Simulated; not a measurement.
# F2Cd2Hg, PBE: a self-consistent calculation at fixed positions

Program: an electronic-structure code (development build), plane waves with its own PAW datasets. The cell is a known structure type with other elements put in, then strained and with its atoms displaced. It was generated, and needn't be a real material.

## Input

Lengths are in Å, energies in eV and positions fractional. Keys for the starting density, mixing and convergence are left out.

```yaml
crystal:
  lattice:
    - [0.023513, 3.823295, -0.000918]
    - [3.85507, 0.023513, 0.004296]
    - [1.931911, 1.924981, -6.677238]
  atoms:
    - { symbol: F, position: [0.124887, 0.144697, 0.713024] }
    - { symbol: F, position: [0.861285, 0.844655, 0.286759] }
    - { symbol: Cd, position: [0.346426, 0.329265, 0.325333] }
    - { symbol: Cd, position: [0.658735, 0.641766, 0.686902] }
    - { symbol: Hg, position: [0.984165, 0.989273, 0.997645] }
kpoints:
  mp_grid: { grid: [5, 5, 3], shift: [0.5, 0.0, 0.5] }
magnetization:
  spin_polarized: false
scf:
  occupations: { method: fermi_dirac }
  lower_state_search: "off"
hamiltonian:
  pseudopotentials: { kind: paw }
  xc: pbe
basis:
  ecutwfc: 420
```

## Result

- Free energy: -31935.5884 eV per cell, -6387.1177 eV per atom (its zero depends on the PAW datasets)
- Energy extrapolated to zero smearing: -31935.5627 eV per cell
- Valence electrons: 74
- k-points at the start of the run: 38
- Spin: not polarised

Electrons near each atom are the smooth valence density's integral over a sphere (radii in Å: F 0.96, Cd 1.40, Hg 1.40). The spheres may overlap, only waves up to 11 Å⁻¹ are summed, and the values aren't ionic charges.

| Atom | Electrons |
|---|---|
| F 1 | 6.74 |
| F 2 | 6.72 |
| Cd 3 | 18.57 |
| Cd 4 | 18.58 |
| Hg 5 | 18.88 |

Long-wave Fourier components of the smooth valence density, as its integral over the cell times exp(-iG·r), in electrons:

| h k l | d, Å | Re | Im |
|---|---|---|---|
| 0 0 1 | 6.679 | -0.45 | 0.84 |
| 0 1 0 | 3.706 | 4.47 | -0.32 |
| 0 1 1 | 3.701 | 6.23 | 0.61 |
| 1 0 1 | 3.676 | 5.14 | 2.78 |
| 1 0 0 | 3.675 | 5.36 | 2.05 |
| 0 0 2 | 3.340 | -15.2 | 1.83 |
| 0 1 -1 | 2.918 | 28.1 | 3.69 |
| 0 1 2 | 2.911 | 28.8 | 1.20 |
| 1 0 2 | 2.901 | 28.1 | -1.31 |
| 1 0 -1 | 2.900 | 28.7 | 1.22 |
| 1 1 1 | 2.731 | 46.7 | 3.78 |
| 1 -1 0 | 2.698 | 46.3 | -2.20 |
| 1 1 0 | 2.529 | -0.48 | 0.94 |
| 1 1 2 | 2.527 | -3.01 | 1.89 |

This state isn't known to be the ground state.
